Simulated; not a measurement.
# H8N4Na4, PBEsol: a self-consistent calculation at fixed positions

Program: an electronic-structure code (development build), plane waves with its own PAW datasets. The cell matches entry 1527862 of the Crystallography Open Database, at 0.975 times its volume per atom.

## Input

Lengths are in Å, energies in eV and positions fractional. Keys for the starting density, mixing and convergence are left out.

```yaml
crystal:
  lattice:
    - [-4.437361, 0.0, 3.997046]
    - [4.437361, 0.0, 3.997046]
    - [0.0, 5.184607, 3.997046]
  atoms:
    - { symbol: H, position: [0.332, 0.412, 0.886] }
    - { symbol: H, position: [0.298, 0.218, 0.114] }
    - { symbol: H, position: [0.588, 0.668, 0.114] }
    - { symbol: H, position: [0.782, 0.702, 0.886] }
    - { symbol: H, position: [0.418, 0.838, 0.614] }
    - { symbol: H, position: [0.452, 0.032, 0.386] }
    - { symbol: H, position: [0.162, 0.582, 0.386] }
    - { symbol: H, position: [0.968, 0.548, 0.614] }
    - { symbol: "N", position: [0.2365, 0.2365, 0.0] }
    - { symbol: "N", position: [0.7635, 0.7635, 0.0] }
    - { symbol: "N", position: [0.5135, 0.0135, 0.5] }
    - { symbol: "N", position: [0.9865, 0.4865, 0.5] }
    - { symbol: Na, position: [0.8548, 0.8548, 0.2904] }
    - { symbol: Na, position: [0.1452, 0.1452, 0.7096] }
    - { symbol: Na, position: [0.8952, 0.3952, 0.2096] }
    - { symbol: Na, position: [0.6048, 0.1048, 0.7904] }
kpoints:
  mp_grid: { grid: [4, 4, 4], shift: [0.0, 0.0, 0.5] }
magnetization:
  spin_polarized: false
scf:
  occupations: { method: fermi_dirac }
  lower_state_search: "off"
hamiltonian:
  pseudopotentials: { kind: paw }
  xc: pbesol
basis:
  ecutwfc: 420
```

## Result

- Free energy: -7546.3848 eV per cell, -471.6490 eV per atom (its zero depends on the PAW datasets)
- Energy extrapolated to zero smearing: -7546.3848 eV per cell
- Valence electrons: 64
- k-points at the start of the run: 15
- Spin: not polarised

Electrons near each atom are the smooth valence density's integral over a sphere (radii in Å: H 0.66, N 1.02, Na 1.40). The spheres may overlap, only waves up to 11 Å⁻¹ are summed, and the values aren't ionic charges.

| Atom | Electrons |
|---|---|
| H 1 | 1.15 |
| H 2 | 1.15 |
| H 3 | 1.15 |
| H 4 | 1.15 |
| H 5 | 1.15 |
| H 6 | 1.15 |
| H 7 | 1.15 |
| H 8 | 1.15 |
| N 9 | 5.42 |
| N 10 | 5.42 |
| N 11 | 5.42 |
| N 12 | 5.42 |
| Na 13 | 8.40 |
| Na 14 | 8.40 |
| Na 15 | 8.40 |
| Na 16 | 8.40 |

Long-wave Fourier components of the smooth valence density, as its integral over the cell times exp(-iG·r), in electrons:

| h k l | d, Å | Re | Im |
|---|---|---|---|
| 0 1 0 | 5.154 | 9.17 | -9.17 |
| 0 1 1 | 5.154 | 9.17 | 9.17 |
| 1 0 0 | 5.154 | 9.17 | 9.17 |
| 1 0 1 | 5.154 | 9.17 | -9.17 |
| 1 -1 1 | 3.371 | 12.1 | 0.00 |
| 1 -1 -1 | 3.371 | 12.1 | 0.00 |
| 1 1 0 | 3.166 | -24.3 | 0.00 |
| 1 1 2 | 3.166 | -24.3 | 0.00 |
| 0 1 2 | 2.987 | -11.7 | 11.7 |
| 0 1 -1 | 2.987 | -11.7 | -11.7 |
| 1 0 2 | 2.987 | -11.7 | -11.7 |
| 1 0 -1 | 2.987 | -11.7 | 11.7 |
| 0 2 1 | 2.970 | 9.89 | 0.00 |
| 2 0 1 | 2.970 | 9.89 | 0.00 |

This state isn't known to be the ground state.
